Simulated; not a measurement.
# HfSe3, PBE: a self-consistent calculation at fixed positions

Program: an electronic-structure code (development build), plane waves with its own PAW datasets. The system is an isolated atom, molecule or cluster in a periodic box.

## Input

Lengths are in Å, energies in eV and positions fractional. Keys for the starting density, mixing and convergence are left out.

```yaml
crystal:
  lattice:
    - [12.426535, 0.0, 0.0]
    - [0.0, 14.302736, 0.0]
    - [0.0, 0.0, 14.238485]
  atoms:
    - { symbol: Hf, position: [0.501777593, 0.504162395, 0.501327424] }
    - { symbol: Se, position: [0.426239716, 0.629673467, 0.371997632] }
    - { symbol: Se, position: [0.573760284, 0.381418377, 0.628002368] }
    - { symbol: Se, position: [0.511088285, 0.370326533, 0.375326981] }
kpoints:
  mp_grid: { grid: [1, 1, 1], shift: [0.0, 0.0, 0.0] }
magnetization:
  spin_polarized: false
scf:
  occupations: { method: fermi_dirac }
  lower_state_search: "off"
hamiltonian:
  pseudopotentials: { kind: paw }
  xc: pbe
basis:
  ecutwfc: 420
```

## Result

- Free energy: -32125.9492 eV per cell, -8031.4873 eV per atom (its zero depends on the PAW datasets)
- Energy extrapolated to zero smearing: -32125.8445 eV per cell
- Valence electrons: 74
- k-points at the start of the run: 1
- Spin: not polarised

Electrons near each atom are the smooth valence density's integral over a sphere (radii in Å: Hf 1.40, Se 1.40). The spheres may overlap, only waves up to 11 Å⁻¹ are summed, and the values aren't ionic charges.

| Atom | Electrons |
|---|---|
| Hf 1 | 23.64 |
| Se 2 | 14.72 |
| Se 3 | 14.75 |
| Se 4 | 14.70 |

Long-wave Fourier components of the smooth valence density, as its integral over the cell times exp(-iG·r), in electrons:

| h k l | d, Å | Re | Im |
|---|---|---|---|
| 0 1 0 | 14.303 | -58.3 | -10.1 |
| 0 0 1 | 14.239 | -58.1 | -11.0 |
| 1 0 0 | 12.427 | -68.6 | 1.36 |
| 0 1 1 | 10.091 | 55.1 | 13.6 |
| 0 1 -1 | 10.091 | 39.4 | 0.05 |
| 1 1 0 | 9.381 | 64.8 | 8.48 |
| 1 -1 0 | 9.381 | 43.9 | -11.2 |
| 1 0 1 | 9.362 | 45.1 | 9.60 |
| 1 0 -1 | 9.362 | 63.4 | -11.6 |
| 1 1 1 | 7.833 | -51.1 | -13.1 |
| 1 1 -1 | 7.833 | -51.9 | 1.73 |
| 1 -1 1 | 7.833 | -24.8 | 1.83 |
| 1 -1 -1 | 7.833 | -49.7 | 13.5 |
| 0 2 0 | 7.151 | 22.9 | 13.7 |

This state isn't known to be the ground state.
